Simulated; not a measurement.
# GeCOF4, r2SCAN: a self-consistent calculation at fixed positions

Program: an electronic-structure code (development build), plane waves with its own PAW datasets. The system is an isolated atom, molecule or cluster in a periodic box.

## Input

Lengths are in Å, energies in eV and positions fractional. Keys for the starting density, mixing and convergence are left out.

```yaml
crystal:
  lattice:
    - [15.486871, 0.0, 0.0]
    - [0.0, 12.803809, 0.0]
    - [0.0, 0.0, 14.806403]
  atoms:
    - { symbol: Ge, position: [0.491548609, 0.493187095, 0.540346582] }
    - { symbol: C, position: [0.440340981, 0.521884491, 0.440399962] }
    - { symbol: O, position: [0.605689906, 0.537809438, 0.555251201] }
    - { symbol: F, position: [0.436379439, 0.430400008, 0.627812414] }
    - { symbol: F, position: [0.482654971, 0.569599992, 0.372187586] }
    - { symbol: F, position: [0.355834258, 0.489995308, 0.429242318] }
    - { symbol: F, position: [0.644165742, 0.457405724, 0.577343216] }
kpoints:
  mp_grid: { grid: [1, 1, 1], shift: [0.0, 0.0, 0.0] }
magnetization:
  spin_polarized: false
scf:
  occupations: { method: gaussian, width: 0.0466 }
  lower_state_search: "off"
hamiltonian:
  pseudopotentials: { kind: paw }
  xc: r2scan
basis:
  ecutwfc: 500
```

## Result

- Free energy: -8351.1748 eV per cell, -1193.0250 eV per atom (its zero depends on the PAW datasets)
- Energy extrapolated to zero smearing: -8351.1748 eV per cell
- Valence electrons: 52
- k-points at the start of the run: 1
- Spin: not polarised

Electrons near each atom are the smooth valence density's integral over a sphere (radii in Å: Ge 1.40, C 1.06, O 0.95, F 0.96). The spheres may overlap, only waves up to 11 Å⁻¹ are summed, and the values aren't ionic charges.

| Atom | Electrons |
|---|---|
| Ge 1 | 14.08 |
| C 2 | 4.87 |
| O 3 | 6.09 |
| F 4 | 6.72 |
| F 5 | 6.83 |
| F 6 | 6.80 |
| F 7 | 7.09 |

Long-wave Fourier components of the smooth valence density, as its integral over the cell times exp(-iG·r), in electrons:

| h k l | d, Å | Re | Im |
|---|---|---|---|
| 1 0 0 | 15.487 | -43.8 | -1.98 |
| 0 0 1 | 14.806 | -44.4 | 4.27 |
| 0 1 0 | 12.804 | -49.1 | -0.94 |
| 1 0 1 | 10.702 | 32.2 | -2.33 |
| 1 0 -1 | 10.702 | 42.1 | 4.50 |
| 1 1 0 | 9.868 | 40.8 | 2.08 |
| 1 -1 0 | 9.868 | 41.7 | 1.68 |
| 0 1 1 | 9.685 | 46.8 | -3.26 |
| 0 1 -1 | 9.685 | 37.4 | 4.79 |
| 1 1 1 | 8.211 | -34.3 | 1.43 |
| 1 1 -1 | 8.211 | -35.5 | -3.91 |
| 1 -1 1 | 8.211 | -26.3 | 2.99 |
| 1 -1 -1 | 8.211 | -44.8 | -4.79 |
| 2 0 0 | 7.743 | 24.8 | 4.64 |

This state isn't known to be the ground state.
